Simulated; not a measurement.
# CsTiN3O6, a composed functional: a self-consistent calculation at fixed positions

Program: an electronic-structure code (development build), plane waves with its own PAW datasets. The cell is a known structure type with other elements put in, at an estimated volume. It was generated, and needn't be a real material.

## Input

Lengths are in Å, energies in eV and positions fractional. Keys for the starting density, mixing and convergence are left out.

```yaml
crystal:
  lattice:
    - [5.34945117, 0.0, 0.0]
    - [0.0, 5.34945117, 0.0]
    - [0.0, 0.0, 5.34945117]
  atoms:
    - { symbol: Cs, position: [0.0, 0.0, 0.0] }
    - { symbol: Ti, position: [0.5, 0.5, 0.5] }
    - { symbol: "N", position: [0.0, 0.5, 0.5] }
    - { symbol: "N", position: [0.5, 0.0, 0.5] }
    - { symbol: "N", position: [0.5, 0.5, 0.0] }
    - { symbol: O, position: [0.0, 0.24, 0.5] }
    - { symbol: O, position: [0.0, 0.76, 0.5] }
    - { symbol: O, position: [0.5, 0.0, 0.24] }
    - { symbol: O, position: [0.5, 0.0, 0.76] }
    - { symbol: O, position: [0.24, 0.5, 0.0] }
    - { symbol: O, position: [0.76, 0.5, 0.0] }
kpoints:
  mp_grid: { grid: [4, 4, 4], shift: [0.5, 0.5, 0.5] }
magnetization:
  spin_polarized: false
scf:
  occupations: { method: fermi_dirac }
  lower_state_search: "off"
hamiltonian:
  pseudopotentials: { kind: paw }
  xc: { exchange: { rpbe: 0.59, b88: 0.41 }, correlation: pbe }
basis:
  ecutwfc: 420
```

## Result

- Free energy: -12737.3784 eV per cell, -1157.9435 eV per atom (its zero depends on the PAW datasets)
- Energy extrapolated to zero smearing: -12737.1069 eV per cell
- Valence electrons: 72
- k-points at the start of the run: 4
- Spin: not polarised

Electrons near each atom are the smooth valence density's integral over a sphere (radii in Å: Cs 1.40, Ti 1.40, N 1.02, O 0.95). The spheres may overlap, only waves up to 11 Å⁻¹ are summed, and the values aren't ionic charges.

| Atom | Electrons |
|---|---|
| Cs 1 | 6.75 |
| Ti 2 | 10.28 |
| N 3 | 5.20 |
| N 4 | 5.20 |
| N 5 | 5.20 |
| O 6 | 5.61 |
| O 7 | 5.61 |
| O 8 | 5.61 |
| O 9 | 5.61 |
| O 10 | 5.61 |
| O 11 | 5.61 |

Long-wave Fourier components of the smooth valence density, as its integral over the cell times exp(-iG·r), in electrons:

| h k l | d, Å | Re | Im |
|---|---|---|---|
| 0 0 1 | 5.349 | -7.07 | 0.00 |
| 0 1 0 | 5.349 | -7.07 | 0.00 |
| 1 0 0 | 5.349 | -7.07 | 0.00 |
| 0 1 1 | 3.783 | -0.70 | 0.00 |
| 0 1 -1 | 3.783 | -0.70 | 0.00 |
| 1 0 1 | 3.783 | -0.70 | 0.00 |
| 1 0 -1 | 3.783 | -0.70 | 0.00 |
| 1 1 0 | 3.783 | -0.70 | 0.00 |
| 1 -1 0 | 3.783 | -0.70 | 0.00 |
| 1 1 1 | 3.088 | 3.73 | 0.00 |
| 1 1 -1 | 3.088 | 3.73 | 0.00 |
| 1 -1 1 | 3.088 | 3.73 | 0.00 |
| 1 -1 -1 | 3.088 | 3.73 | 0.00 |
| 0 0 2 | 2.675 | 25.2 | 0.00 |

This state isn't known to be the ground state.
